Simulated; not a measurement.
# Cl3Al, a composed functional: a self-consistent calculation at fixed positions

Program: an electronic-structure code (development build), plane waves with its own PAW datasets. The cell is strained, with displaced atoms. It was generated, and needn't be a real material.

## Input

Lengths are in Å, energies in eV and positions fractional. Keys for the starting density, mixing and convergence are left out.

```yaml
crystal:
  lattice:
    - [3.446852, 0.086911, -0.019576]
    - [-1.648159, 3.029906, 0.009761]
    - [-0.047939, -7.7e-05, 8.654261]
  atoms:
    - { symbol: Cl, position: [0.967395, 0.988518, 0.008812] }
    - { symbol: Cl, position: [0.384384, 0.670639, 0.327595] }
    - { symbol: Cl, position: [0.676965, 0.333394, 0.671805] }
    - { symbol: Al, position: [0.032817, 0.02307, 0.475814] }
kpoints:
  mp_grid: { grid: [4, 4, 1], shift: [0, 0, 0] }
magnetization:
  spin_polarized: false
scf:
  occupations: { method: cold, width: 0.0393 }
hamiltonian:
  pseudopotentials: { kind: paw }
  xc:
    exchange: pbe
    correlation: pbe
    exx: { coeff: 0.236, omega: 0.236 }
basis:
  ecutwfc: 420
```

## Result

The hybrid ran on the mesh above. Its free energy and density were then corrected to a 6×6×2 mesh, by adding the change that a PBE run showed between the two meshes.

- Free energy: -3779.6350 eV per cell, -944.9087 eV per atom (its zero depends on the PAW datasets)
- Valence electrons: 24
- k-points at the start of the run: 10
- Spin: not polarised

Electrons near each atom are the smooth valence density's integral over a sphere (radii in Å: Cl 1.28, Al 1.40). The spheres may overlap, only waves up to 11 Å⁻¹ are summed, and the values aren't ionic charges.

| Atom | Electrons |
|---|---|
| Cl 1 | 6.01 |
| Cl 2 | 6.25 |
| Cl 3 | 6.13 |
| Al 4 | 1.95 |

Long-wave Fourier components of the smooth valence density, as the integral over the cell of the density times exp(-iG·r), in electrons:

| h k l | d, Å | Re | Im |
|---|---|---|---|
| 0 0 1 | 8.654 | -1.65 | -0.66 |
| 0 0 2 | 4.327 | 0.85 | -0.34 |
| 0 1 0 | 3.071 | 0.56 | 0.24 |
| 1 0 0 | 3.069 | -0.34 | 1.46 |
| 1 -1 0 | 2.942 | 1.12 | 0.92 |
| 1 0 -1 | 2.902 | 9.25 | -0.29 |
| 0 1 1 | 2.894 | 9.54 | -0.01 |
| 0 1 -1 | 2.893 | -0.48 | 0.57 |
| 0 0 3 | 2.885 | 9.35 | -0.68 |
| 1 0 1 | 2.884 | 0.31 | 0.98 |
| 1 -1 -1 | 2.794 | -0.92 | 1.33 |
| 1 -1 1 | 2.777 | 8.83 | -0.89 |
| 1 0 -2 | 2.515 | 0.65 | 1.10 |
| 0 1 2 | 2.505 | 0.13 | -0.09 |

This state isn't known to be the ground state.
